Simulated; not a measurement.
# Zn12Y4, a composed functional: a self-consistent calculation at fixed positions

Program: an electronic-structure code (development build), plane waves with its own PAW datasets. The cell is a known structure type with other elements put in, at an estimated volume. It was generated, and needn't be a real material.

## Input

Lengths are in Å, energies in eV and positions fractional. Keys for the starting density, mixing and convergence are left out.

```yaml
crystal:
  lattice:
    - [6.727125, 0.0, 0.0]
    - [0.0, 4.385138, 0.0]
    - [0.0, 0.0, 11.048477]
  atoms:
    - { symbol: Zn, position: [0.9177, 0.25, 0.8524] }
    - { symbol: Zn, position: [0.5823, 0.75, 0.3524] }
    - { symbol: Zn, position: [0.4177, 0.25, 0.6476] }
    - { symbol: Zn, position: [0.0823, 0.75, 0.1476] }
    - { symbol: Zn, position: [0.2169, 0.25, 0.0432] }
    - { symbol: Zn, position: [0.2831, 0.75, 0.5432] }
    - { symbol: Zn, position: [0.7169, 0.25, 0.4568] }
    - { symbol: Zn, position: [0.7831, 0.75, 0.9568] }
    - { symbol: Zn, position: [0.537, 0.25, 0.8966] }
    - { symbol: Zn, position: [0.963, 0.75, 0.3966] }
    - { symbol: Zn, position: [0.037, 0.25, 0.6034] }
    - { symbol: Zn, position: [0.463, 0.75, 0.1034] }
    - { symbol: "Y", position: [0.2796, 0.25, 0.337] }
    - { symbol: "Y", position: [0.2204, 0.75, 0.837] }
    - { symbol: "Y", position: [0.7796, 0.25, 0.163] }
    - { symbol: "Y", position: [0.7204, 0.75, 0.663] }
kpoints:
  mp_grid: { grid: [3, 4, 2], shift: [0.0, 0.5, 0.5] }
magnetization:
  spin_polarized: false
scf:
  occupations: { method: fermi_dirac, width: 0.0135 }
  lower_state_search: "off"
hamiltonian:
  pseudopotentials: { kind: paw }
  xc: { exchange: slater, correlation: lda }
basis:
  ecutwfc: 420
```

## Result

- Free energy: -53941.2102 eV per cell, -3371.3256 eV per atom (its zero depends on the PAW datasets)
- Energy extrapolated to zero smearing: -53941.2090 eV per cell
- Valence electrons: 188
- k-points at the start of the run: 4
- Spin: not polarised

Electrons near each atom are the smooth valence density's integral over a sphere (radii in Å: Zn 1.40, Y 1.40). The spheres may overlap, only waves up to 11 Å⁻¹ are summed, and the values aren't ionic charges.

| Atom | Electrons |
|---|---|
| Zn 1 | 11.27 |
| Zn 2 | 11.27 |
| Zn 3 | 11.27 |
| Zn 4 | 11.27 |
| Zn 5 | 11.25 |
| Zn 6 | 11.25 |
| Zn 7 | 11.25 |
| Zn 8 | 11.25 |
| Zn 9 | 11.19 |
| Zn 10 | 11.19 |
| Zn 11 | 11.19 |
| Zn 12 | 11.19 |
| Y 13 | 8.79 |
| Y 14 | 8.79 |
| Y 15 | 8.79 |
| Y 16 | 8.79 |

Long-wave Fourier components of the smooth valence density, as its integral over the cell times exp(-iG·r), in electrons:

| h k l | d, Å | Re | Im |
|---|---|---|---|
| 1 0 1 | 5.746 | 1.04 | 0.00 |
| 1 0 -1 | 5.746 | 1.04 | 0.00 |
| 0 0 2 | 5.524 | 20.5 | 0.00 |
| 1 0 2 | 4.269 | -22.4 | 0.00 |
| 1 0 -2 | 4.269 | 22.4 | 0.00 |
| 0 1 1 | 4.076 | 20.6 | 0.00 |
| 0 1 -1 | 4.076 | -20.6 | 0.00 |
| 1 1 1 | 3.486 | -4.62 | 0.00 |
| 1 1 -1 | 3.486 | -4.62 | 0.00 |
| 1 -1 1 | 3.486 | 4.62 | 0.00 |
| 1 -1 -1 | 3.486 | 4.62 | 0.00 |
| 2 0 0 | 3.364 | -4.28 | 0.00 |
| 1 0 3 | 3.230 | -15.3 | 0.00 |
| 1 0 -3 | 3.230 | -15.3 | 0.00 |

This state isn't known to be the ground state.
